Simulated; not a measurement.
# Si15C16, PBE: a self-consistent calculation at fixed positions

Program: an electronic-structure code (development build), plane waves with its own PAW datasets. The cell is a crystal's, with a point defect. It was generated, and needn't be a real material. It carries a charge of -2 e.

## Input

Lengths are in Å, energies in eV and positions fractional. Keys for the starting density, mixing and convergence are left out.

```yaml
crystal:
  lattice:
    - [6.16109123, 0.0, 0.0]
    - [-3.08054561, 5.33566152, 0.0]
    - [0.0, 0.0, 9.95016234]
  atoms:
    - { symbol: Si, position: [0.166666667, 0.833333333, 0.5] }
    - { symbol: Si, position: [0.166666667, 0.333333333, 0.0] }
    - { symbol: Si, position: [0.166666667, 0.333333333, 0.5] }
    - { symbol: Si, position: [0.666666667, 0.833333333, 0.0] }
    - { symbol: Si, position: [0.666666667, 0.833333333, 0.5] }
    - { symbol: Si, position: [0.666666667, 0.333333333, 0.0] }
    - { symbol: Si, position: [0.666666667, 0.333333333, 0.5] }
    - { symbol: Si, position: [0.333333333, 0.666666667, 0.25] }
    - { symbol: Si, position: [0.333333333, 0.666666667, 0.75] }
    - { symbol: Si, position: [0.333333333, 0.166666667, 0.25] }
    - { symbol: Si, position: [0.333333333, 0.166666667, 0.75] }
    - { symbol: Si, position: [0.833333333, 0.666666667, 0.25] }
    - { symbol: Si, position: [0.833333333, 0.666666667, 0.75] }
    - { symbol: Si, position: [0.833333333, 0.166666667, 0.25] }
    - { symbol: Si, position: [0.833333333, 0.166666667, 0.75] }
    - { symbol: C, position: [0.166666667, 0.833333333, 0.1895], spin: 0.5 }
    - { symbol: C, position: [0.166666667, 0.833333333, 0.6895] }
    - { symbol: C, position: [0.166666667, 0.333333333, 0.1895] }
    - { symbol: C, position: [0.166666667, 0.333333333, 0.6895] }
    - { symbol: C, position: [0.666666667, 0.833333333, 0.1895] }
    - { symbol: C, position: [0.666666667, 0.833333333, 0.6895] }
    - { symbol: C, position: [0.666666667, 0.333333333, 0.1895] }
    - { symbol: C, position: [0.666666667, 0.333333333, 0.6895] }
    - { symbol: C, position: [0.333333333, 0.666666667, 0.4395] }
    - { symbol: C, position: [0.333333333, 0.666666667, 0.9395], spin: 0.5 }
    - { symbol: C, position: [0.333333333, 0.166666667, 0.4395] }
    - { symbol: C, position: [0.333333333, 0.166666667, 0.9395], spin: 0.5 }
    - { symbol: C, position: [0.833333333, 0.666666667, 0.4395] }
    - { symbol: C, position: [0.833333333, 0.666666667, 0.9395], spin: 0.5 }
    - { symbol: C, position: [0.833333333, 0.166666667, 0.4395] }
    - { symbol: C, position: [0.833333333, 0.166666667, 0.9395] }
kpoints:
  mp_grid: { grid: [4, 4, 2], shift: [0.0, 0.0, 0.5] }
magnetization:
  spin_polarized: true
scf:
  occupations: { method: fermi_dirac, width: 0.086 }
hamiltonian:
  pseudopotentials: { kind: paw }
  xc: pbe
basis:
  ecutwfc: 420
total_charge: -2
```

## Result

- Free energy: -13530.8404 eV per cell, -436.4787 eV per atom (its zero depends on the PAW datasets)
- Energy extrapolated to zero smearing: -13530.8014 eV per cell
- Valence electrons: 126
- k-points at the start of the run: 5
- Spin: collinear
- Total spin moment of the cell: about 1.6 μB

Electrons near each atom are the smooth valence density's integral over a sphere (radii in Å: Si 1.40, C 1.06). The spheres may overlap, only waves up to 11 Å⁻¹ are summed, and the values aren't ionic charges. The spin moments are the program's own, from other spheres that don't overlap.

| Atom | Electrons | Spin moment, μB |
|---|---|---|
| Si 1 | 4.63 | 0.00 |
| Si 2 | 4.61 | 0.00 |
| Si 3 | 4.64 | 0.00 |
| Si 4 | 4.61 | 0.00 |
| Si 5 | 4.64 | 0.00 |
| Si 6 | 4.61 | 0.00 |
| Si 7 | 4.64 | 0.00 |
| Si 8 | 4.63 | 0.00 |
| Si 9 | 4.62 | 0.00 |
| Si 10 | 4.63 | 0.00 |
| Si 11 | 4.62 | 0.00 |
| Si 12 | 4.63 | 0.00 |
| Si 13 | 4.62 | 0.00 |
| Si 14 | 4.63 | 0.00 |
| Si 15 | 4.62 | 0.00 |
| C 16 | 4.04 | 0.13 |
| C 17 | 4.31 | 0.01 |
| C 18 | 4.31 | 0.00 |
| C 19 | 4.31 | 0.01 |
| C 20 | 4.31 | 0.00 |
| C 21 | 4.31 | 0.01 |
| C 22 | 4.31 | 0.00 |
| C 23 | 4.31 | 0.01 |
| C 24 | 4.32 | 0.01 |
| C 25 | 4.01 | 0.24 |
| C 26 | 4.32 | 0.01 |
| C 27 | 4.01 | 0.24 |
| C 28 | 4.32 | 0.01 |
| C 29 | 4.01 | 0.24 |
| C 30 | 4.32 | 0.00 |
| C 31 | 4.31 | 0.01 |

Long-wave Fourier components of the smooth valence density, as the integral over the cell of the density times exp(-iG·r), in electrons:

| h k l | d, Å | Re | Im |
|---|---|---|---|
| 0 0 1 | 9.950 | -3.32 | -0.03 |
| 0 1 0 | 5.336 | -1.27 | -2.09 |
| 1 0 0 | 5.336 | -1.27 | 2.09 |
| 1 -1 0 | 5.336 | 1.27 | 2.09 |
| 0 0 2 | 4.975 | -2.35 | 0.03 |
| 0 1 1 | 4.702 | -1.07 | -1.97 |
| 0 1 -1 | 4.702 | -1.18 | -1.84 |
| 1 0 1 | 4.702 | -1.18 | 1.84 |
| 1 0 -1 | 4.702 | -1.07 | 1.97 |
| 1 -1 1 | 4.702 | 1.07 | 1.97 |
| 1 -1 -1 | 4.702 | 1.18 | 1.84 |
| 0 1 2 | 3.639 | -0.77 | -1.44 |
| 0 1 -2 | 3.639 | -0.82 | -1.32 |
| 1 0 2 | 3.639 | -0.82 | 1.32 |

This state isn't known to be the ground state.
